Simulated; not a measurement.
# Pd3Cm, a composed functional: a self-consistent calculation at fixed positions

Program: an electronic-structure code (development build), plane waves with its own PAW datasets. The cell matches entry 1524326 of the Crystallography Open Database, at 1.043 times its volume per atom.

## Input

Lengths are in Å, energies in eV and positions fractional. Keys for the starting density, mixing and convergence are left out.

```yaml
crystal:
  lattice:
    - [4.205469, 0.0, 0.0]
    - [0.0, 4.205469, 0.0]
    - [0.0, 0.0, 4.205469]
  atoms:
    - { symbol: Pd, position: [0.0, 0.5, 0.5] }
    - { symbol: Pd, position: [0.5, 0.0, 0.5] }
    - { symbol: Pd, position: [0.5, 0.5, 0.0] }
    - { symbol: Cm, position: [0.0, 0.0, 0.0] }
kpoints:
  mp_grid: { grid: [3, 3, 3], shift: [0, 0, 0] }
magnetization:
  spin_polarized: false
scf:
  occupations: { method: fermi_dirac, width: 0.0314 }
hamiltonian:
  pseudopotentials: { kind: paw }
  xc:
    exchange: hjs_pbesol
    correlation: pbesol
    exx: { coeff: 0.193, omega: 0.205 }
basis:
  ecutwfc: 420
```

## Result

The hybrid ran on the mesh above. Its free energy and density were then corrected to a 4×4×4 mesh, by adding the change that a PBEsol run showed between the two meshes.

- Free energy: -36794.8955 eV per cell, -9198.7239 eV per atom (its zero depends on the PAW datasets)
- Valence electrons: 72
- Spin: not polarised

Electrons near each atom are the smooth valence density's integral over a sphere (radii in Å: Pd 1.40, Cm 1.40). The spheres may overlap, only waves up to 11 Å⁻¹ are summed, and the values aren't ionic charges.

| Atom | Electrons |
|---|---|
| Pd 1 | 17.28 |
| Pd 2 | 17.28 |
| Pd 3 | 17.28 |
| Cm 4 | 15.46 |

Long-wave Fourier components of the smooth valence density, as its integral over the cell times exp(-iG·r), in electrons:

| h k l | d, Å | Re | Im |
|---|---|---|---|
| 0 0 1 | 4.205 | -1.77 | 0.00 |
| 0 1 0 | 4.205 | -1.77 | 0.00 |
| 1 0 0 | 4.205 | -1.77 | 0.00 |
| 0 1 1 | 2.974 | -2.13 | 0.00 |
| 0 1 -1 | 2.974 | -2.12 | 0.00 |
| 1 0 1 | 2.974 | -2.13 | 0.00 |
| 1 0 -1 | 2.974 | -2.12 | 0.00 |
| 1 1 0 | 2.974 | -2.12 | 0.00 |
| 1 -1 0 | 2.974 | -2.13 | 0.00 |
| 1 1 1 | 2.428 | 36.0 | 0.00 |
| 1 1 -1 | 2.428 | 36.0 | 0.00 |
| 1 -1 1 | 2.428 | 36.0 | 0.00 |
| 1 -1 -1 | 2.428 | 36.0 | 0.00 |
| 0 0 2 | 2.103 | 29.8 | 0.00 |

A later search on this cell and these settings reached a state 84 meV per atom lower, so the state above isn't the ground state.
